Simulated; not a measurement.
# P3Cu, r2SCAN: a self-consistent calculation at fixed positions

Program: an electronic-structure code (development build), plane waves with its own PAW datasets. The cell is a crystal's, with a point defect. It was generated, and needn't be a real material.

## Input

Lengths are in Å, energies in eV and positions fractional. Keys for the starting density, mixing and convergence are left out.

```yaml
crystal:
  lattice:
    - [1.966003, 3.391096, 0.001874]
    - [-1.946971, 3.380107, -0.015659]
    - [0.028159, -0.012781, 6.259198]
  atoms:
    - { symbol: P, position: [0.353764, 0.31353, 0.279904] }
    - { symbol: P, position: [0.680704, 0.688703, 0.713268] }
    - { symbol: Cu, position: [0.413282, 0.306372, 0.636592] }
    - { symbol: P, position: [0.993186, 0.028428, 0.007707] }
kpoints:
  mp_grid: { grid: [5, 5, 3], shift: [0.0, 0.0, 0.0] }
magnetization:
  spin_polarized: false
scf:
  occupations: { method: tetrahedron }
  lower_state_search: "off"
hamiltonian:
  pseudopotentials: { kind: paw }
  xc: r2scan
basis:
  ecutwfc: 500
```

## Result

- Free energy: -8905.7549 eV per cell, -2226.4387 eV per atom (its zero depends on the PAW datasets)
- Valence electrons: 34
- k-points at the start of the run: 38
- Spin: not polarised

Electrons near each atom are the smooth valence density's integral over a sphere (radii in Å: P 1.39, Cu 1.40). The spheres may overlap, only waves up to 11 Å⁻¹ are summed, and the values aren't ionic charges.

| Atom | Electrons |
|---|---|
| P 1 | 4.06 |
| P 2 | 4.45 |
| Cu 3 | 18.85 |
| P 4 | 3.91 |

Long-wave Fourier components of the smooth valence density, as its integral over the cell times exp(-iG·r), in electrons:

| h k l | d, Å | Re | Im |
|---|---|---|---|
| 0 0 1 | 6.259 | -9.33 | 13.1 |
| 1 0 0 | 3.396 | -13.2 | -7.57 |
| 1 1 0 | 3.385 | -3.32 | 15.0 |
| 0 1 0 | 3.380 | -4.83 | -14.6 |
| 0 0 2 | 3.130 | -3.71 | -15.0 |
| 1 0 1 | 2.992 | 13.0 | -4.30 |
| 0 1 -1 | 2.986 | -2.17 | 12.4 |
| 1 1 -1 | 2.983 | 12.0 | -7.04 |
| 1 0 -1 | 2.978 | 7.15 | 14.0 |
| 1 1 1 | 2.973 | -4.40 | -12.0 |
| 0 1 1 | 2.962 | 12.4 | 4.68 |
| 1 0 2 | 2.308 | -3.00 | 11.5 |
| 0 1 -2 | 2.308 | 12.9 | -2.75 |
| 1 1 -2 | 2.303 | -9.94 | -4.35 |

This state isn't known to be the ground state.
